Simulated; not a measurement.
# Cs2YCl6Eu, PBE: a self-consistent calculation at fixed positions

Program: an electronic-structure code (development build), plane waves with its own PAW datasets. The cell is a known structure type with other elements put in, then strained and with its atoms displaced. It was generated, and needn't be a real material.

## Input

Lengths are in Å, energies in eV and positions fractional. Keys for the starting density, mixing and convergence are left out.

```yaml
crystal:
  lattice:
    - [-0.000803, 5.495952, 5.468752]
    - [5.496403, -0.067688, 5.535637]
    - [5.569874, 5.636308, -0.141159]
  atoms:
    - { symbol: Cs, position: [0.2257, 0.26062, 0.267027] }
    - { symbol: Cs, position: [0.774942, 0.720313, 0.735158] }
    - { symbol: "Y", position: [0.992992, 0.012345, 0.005122] }
    - { symbol: Cl, position: [0.755396, 0.247413, 0.239814] }
    - { symbol: Cl, position: [0.218316, 0.74276, 0.26645] }
    - { symbol: Cl, position: [0.21676, 0.763256, 0.758067] }
    - { symbol: Cl, position: [0.742505, 0.228396, 0.768411] }
    - { symbol: Cl, position: [0.245471, 0.241793, 0.761969] }
    - { symbol: Cl, position: [0.763705, 0.768788, 0.248181] }
    - { symbol: Eu, position: [0.497554, 0.49629, 0.514962] }
kpoints:
  mp_grid: { grid: [3, 3, 3], shift: [0.5, 0.0, 0.5] }
magnetization:
  spin_polarized: false
scf:
  occupations: { method: fermi_dirac }
  lower_state_search: "off"
hamiltonian:
  pseudopotentials: { kind: paw }
  xc: pbe
basis:
  ecutwfc: 420
```

## Result

- Free energy: -30447.3362 eV per cell, -3044.7336 eV per atom (its zero depends on the PAW datasets)
- Energy extrapolated to zero smearing: -30446.8084 eV per cell
- Valence electrons: 88
- k-points at the start of the run: 14
- Spin: not polarised

Electrons near each atom are the smooth valence density's integral over a sphere (radii in Å: Cs 1.40, Y 1.40, Cl 1.28, Eu 1.40). The spheres may overlap, only waves up to 11 Å⁻¹ are summed, and the values aren't ionic charges.

| Atom | Electrons |
|---|---|
| Cs 1 | 6.67 |
| Cs 2 | 6.67 |
| Y 3 | 8.90 |
| Cl 4 | 6.25 |
| Cl 5 | 6.23 |
| Cl 6 | 6.24 |
| Cl 7 | 6.24 |
| Cl 8 | 6.25 |
| Cl 9 | 6.24 |
| Eu 10 | 14.81 |

Long-wave Fourier components of the smooth valence density, as its integral over the cell times exp(-iG·r), in electrons:

| h k l | d, Å | Re | Im |
|---|---|---|---|
| 0 0 1 | 6.566 | -5.62 | 1.06 |
| 0 1 0 | 6.451 | -5.14 | -1.10 |
| 1 0 0 | 6.351 | -0.42 | 0.38 |
| 1 1 1 | 6.349 | -3.15 | 0.19 |
| 1 0 1 | 5.597 | 21.4 | -0.66 |
| 1 1 0 | 5.569 | 21.3 | 3.39 |
| 0 1 1 | 5.533 | 21.7 | -3.22 |
| 0 1 -1 | 4.023 | 18.6 | -0.58 |
| 1 1 2 | 3.960 | 17.9 | -3.85 |
| 1 0 -1 | 3.951 | 17.8 | 3.30 |
| 1 -1 0 | 3.910 | 17.9 | -1.21 |
| 1 2 1 | 3.900 | 17.8 | 2.42 |
| 2 1 1 | 3.877 | 18.2 | 0.23 |
| 1 0 2 | 3.421 | -4.86 | 1.79 |

This state isn't known to be the ground state.
